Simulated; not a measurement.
# Ge2V6, r2SCAN: a self-consistent calculation at fixed positions

Program: an electronic-structure code (development build), plane waves with its own PAW datasets. The cell matches entry 1538974 of the Crystallography Open Database, at 0.977 times its volume per atom.

## Input

Lengths are in Å, energies in eV and positions fractional. Keys for the starting density, mixing and convergence are left out.

```yaml
crystal:
  lattice:
    - [4.73759831, 0.0, 0.0]
    - [0.0, 4.73759831, 0.0]
    - [0.0, 0.0, 4.73759831]
  atoms:
    - { symbol: Ge, position: [0.0, 0.0, 0.0] }
    - { symbol: Ge, position: [0.5, 0.5, 0.5] }
    - { symbol: V, position: [0.25, 0.0, 0.5] }
    - { symbol: V, position: [0.5, 0.75, 0.0] }
    - { symbol: V, position: [0.75, 0.0, 0.5] }
    - { symbol: V, position: [0.5, 0.25, 0.0] }
    - { symbol: V, position: [0.0, 0.5, 0.75] }
    - { symbol: V, position: [0.0, 0.5, 0.25] }
kpoints:
  mp_grid: { grid: [4, 4, 4], shift: [0.5, 0.5, 0.5] }
magnetization:
  spin_polarized: false
scf:
  occupations: { method: fermi_dirac, width: 0.0526 }
  lower_state_search: "off"
hamiltonian:
  pseudopotentials: { kind: paw }
  xc: r2scan
basis:
  ecutwfc: 500
```

## Result

- Free energy: -26111.3120 eV per cell, -3263.9140 eV per atom (its zero depends on the PAW datasets)
- Energy extrapolated to zero smearing: -26111.2485 eV per cell
- Valence electrons: 106
- k-points at the start of the run: 4
- Spin: not polarised

Electrons near each atom are the smooth valence density's integral over a sphere (radii in Å: Ge 1.40, V 1.40). The spheres may overlap, only waves up to 11 Å⁻¹ are summed, and the values aren't ionic charges.

| Atom | Electrons |
|---|---|
| Ge 1 | 13.52 |
| Ge 2 | 13.52 |
| V 3 | 12.58 |
| V 4 | 12.58 |
| V 5 | 12.58 |
| V 6 | 12.58 |
| V 7 | 12.58 |
| V 8 | 12.58 |

Long-wave Fourier components of the smooth valence density, as its integral over the cell times exp(-iG·r), in electrons:

| h k l | d, Å | Re | Im |
|---|---|---|---|
| 0 1 1 | 3.350 | 2.50 | 0.00 |
| 0 1 -1 | 3.350 | 2.50 | 0.00 |
| 1 0 1 | 3.350 | 2.50 | 0.00 |
| 1 0 -1 | 3.350 | 2.50 | 0.00 |
| 1 1 0 | 3.350 | 2.50 | 0.00 |
| 1 -1 0 | 3.350 | 2.50 | 0.00 |
| 0 0 2 | 2.369 | 30.4 | 0.00 |
| 0 2 0 | 2.369 | 30.4 | 0.00 |
| 2 0 0 | 2.369 | 30.4 | 0.00 |
| 0 1 2 | 2.119 | 24.1 | 0.00 |
| 0 1 -2 | 2.119 | 24.1 | 0.00 |
| 0 2 1 | 2.119 | -24.1 | 0.00 |
| 0 2 -1 | 2.119 | -24.1 | 0.00 |
| 1 0 2 | 2.119 | -24.1 | 0.00 |

This state isn't known to be the ground state.
